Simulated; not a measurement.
# Cu2C2O6, PBE +U: a self-consistent calculation at fixed positions

Program: an electronic-structure code (development build), plane waves with its own PAW datasets. The cell is a slab in vacuum. It was generated, and needn't be a real material.

## Input

Lengths are in Å, energies in eV and positions fractional. Keys for the starting density, mixing and convergence are left out.

```yaml
crystal:
  lattice:
    - [4.837625, 0.0, 0.0]
    - [2.42677, -4.183986, 0.0]
    - [0.0, 0.0, 21.26519331]
  atoms:
    - { symbol: Cu, position: [0.3176, 0.305932, 0.60028579], spin: 1.0 }
    - { symbol: Cu, position: [0.624593, 0.625078, 0.47437456], spin: 1.0 }
    - { symbol: C, position: [0.989606, 0.935655, 0.53474777] }
    - { symbol: C, position: [0.329225, 0.254449, 0.41522954] }
    - { symbol: O, position: [0.955626, 0.270199, 0.54113439] }
    - { symbol: O, position: [0.177917, 0.682735, 0.52231019] }
    - { symbol: O, position: [0.669677, 0.962918, 0.52899006] }
    - { symbol: O, position: [0.347451, 0.998512, 0.41534104] }
    - { symbol: O, position: [0.003972, 0.569338, 0.42081595] }
    - { symbol: O, position: [0.589679, 0.315604, 0.39971421] }
kpoints:
  mp_grid: { grid: [4, 4, 1], shift: [0.5, 0.5, 0.0] }
magnetization:
  spin_polarized: true
scf:
  occupations: { method: fermi_dirac }
hamiltonian:
  pseudopotentials: { kind: paw }
  xc: pbe
  hubbard:
    projectors: all-electron-ortho-atomic
    sites: [{ species: Cu, l: d, u_eff: 6.69 }]
efield:
  axis: 3
  dipole_correction: true
basis:
  ecutwfc: 420
```

## Result

- Free energy: -17142.9381 eV per cell, -1714.2938 eV per atom (its zero depends on the PAW datasets)
- Energy extrapolated to zero smearing: -17142.9100 eV per cell
- Valence electrons: 82
- k-points at the start of the run: 8
- Spin: collinear
- Total spin moment of the cell: about 2.0 μB

Electrons near each atom are the smooth valence density's integral over a sphere (radii in Å: Cu 1.40, C 1.06, O 0.95). The spheres may overlap, only waves up to 11 Å⁻¹ are summed, and the values aren't ionic charges. The spin moments are the program's own, from other spheres that don't overlap.

| Atom | Electrons | Spin moment, μB |
|---|---|---|
| Cu 1 | 18.02 | 0.01 |
| Cu 2 | 18.36 | 0.65 |
| C 3 | 5.40 | 0.00 |
| C 4 | 5.08 | -0.01 |
| O 5 | 5.58 | 0.07 |
| O 6 | 6.13 | 0.01 |
| O 7 | 5.66 | 0.10 |
| O 8 | 6.00 | 0.06 |
| O 9 | 5.50 | 0.40 |
| O 10 | 5.54 | 0.33 |

Long-wave Fourier components of the smooth valence density, as its integral over the cell times exp(-iG·r), in electrons:

| h k l | d, Å | Re | Im |
|---|---|---|---|
| 0 0 1 | 21.265 | -73.9 | 0.89 |
| 0 0 2 | 10.633 | 52.5 | -1.00 |
| 0 0 3 | 7.088 | -25.5 | 0.01 |
| 0 0 4 | 5.316 | 2.00 | 1.77 |
| 0 0 5 | 4.253 | 11.6 | -3.51 |
| 1 1 0 | 4.192 | -14.2 | 1.35 |
| 1 0 0 | 4.185 | -14.2 | -5.78 |
| 0 1 0 | 4.184 | -13.9 | -7.26 |
| 1 1 1 | 4.112 | 3.41 | -3.01 |
| 1 1 -1 | 4.112 | 19.7 | 5.05 |
| 1 0 1 | 4.106 | 20.3 | 4.56 |
| 1 0 -1 | 4.106 | 3.95 | 0.99 |
| 0 1 1 | 4.105 | 20.5 | 3.75 |
| 0 1 -1 | 4.105 | 4.43 | 3.00 |

This state isn't known to be the ground state.
